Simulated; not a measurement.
# O2Eu, PBE +U with spin-orbit coupling: a self-consistent calculation at fixed positions

Program: an electronic-structure code (development build), plane waves with its own PAW datasets. The cell is a crystal's, with a point defect. It was generated, and needn't be a real material.

## Input

Lengths are in Å, energies in eV and positions fractional. Keys for the starting density, mixing and convergence are left out.

```yaml
crystal:
  lattice:
    - [1.579191, 2.616676, -0.076857]
    - [-1.6042, 2.631115, -0.021799]
    - [-0.095164, -1.856339, 5.903983]
  atoms:
    - { symbol: O, position: [0.241235, 0.292049, 0.698352] }
    - { symbol: O, position: [0.775831, 0.78014, 0.347497] }
    - { symbol: Eu, position: [0.017748, 0.022529, 0.019152], spin: 7, spin_axis: [-0.01537, -0.29991, 0.95384] }
kpoints:
  mp_grid: { grid: [7, 7, 3], shift: [0.5, 0.5, 0.0] }
magnetization:
  noncollinear: true
  spin_orbit: true
scf:
  occupations: { method: fermi_dirac, width: 0.1082 }
hamiltonian:
  pseudopotentials: { kind: paw_fr }
  xc: pbe
  hubbard:
    projectors: all-electron-ortho-atomic
    sites: [{ species: Eu, l: f, u: 4.93, j: 0.95 }]
basis:
  ecutwfc: 420
```

## Result

- Free energy: -9906.0774 eV per cell, -3302.0258 eV per atom (its zero depends on the PAW datasets)
- Energy extrapolated to zero smearing: -9906.0251 eV per cell
- Valence electrons: 29
- k-points at the start of the run: 147
- Spin: spinor wavefunctions
- Total spin moment of the cell: about (-0.1, -4.1, 2.5) μB

Electrons near each atom are the smooth valence density's integral over a sphere (radii in Å: O 0.95, Eu 1.40). The spheres may overlap, only waves up to 11 Å⁻¹ are summed, and the values aren't ionic charges. The spin moments are the program's own, under a smooth weight round each atom that overlaps its neighbours', so an atom can show some of a neighbour's spin and they needn't add up to the total.

| Atom | Electrons | Spin moment (x, y, z), μB |
|---|---|---|
| O 1 | 5.29 | 0.02, 0.75, -0.47 |
| O 2 | 5.28 | 0.02, 0.79, -0.49 |
| Eu 3 | 14.94 | -0.17, -5.35, 3.25 |

Eigenvalues of the Hubbard occupation matrices (spin and orbital together):

- Eu 3 4f: 0.00 0.00 0.00 0.00 0.01 0.01 0.01 0.87 0.93 0.97 0.98 0.99 0.99 0.99

Long-wave Fourier components of the smooth valence density, as its integral over the cell times exp(-iG·r), in electrons:

| h k l | d, Å | Re | Im |
|---|---|---|---|
| 0 0 1 | 5.865 | 8.94 | -0.95 |
| 0 0 2 | 2.933 | 4.34 | -0.82 |
| 0 1 0 | 2.705 | 8.40 | -1.17 |
| 1 0 0 | 2.657 | 9.41 | -1.02 |
| 1 0 -1 | 2.625 | 1.21 | -0.59 |
| 1 1 -1 | 2.608 | 11.4 | -1.53 |
| 0 1 -1 | 2.602 | 1.63 | 0.39 |
| 1 1 0 | 2.488 | 0.61 | 0.05 |
| 0 1 1 | 2.333 | 13.2 | -4.28 |
| 1 1 -2 | 2.290 | 11.9 | -0.06 |
| 1 0 1 | 2.257 | 12.6 | -2.78 |
| 1 0 -2 | 2.199 | 11.4 | 1.99 |
| 0 1 -2 | 2.147 | 11.8 | 0.98 |
| 1 1 1 | 2.066 | 8.61 | -3.55 |

This state isn't known to be the ground state.
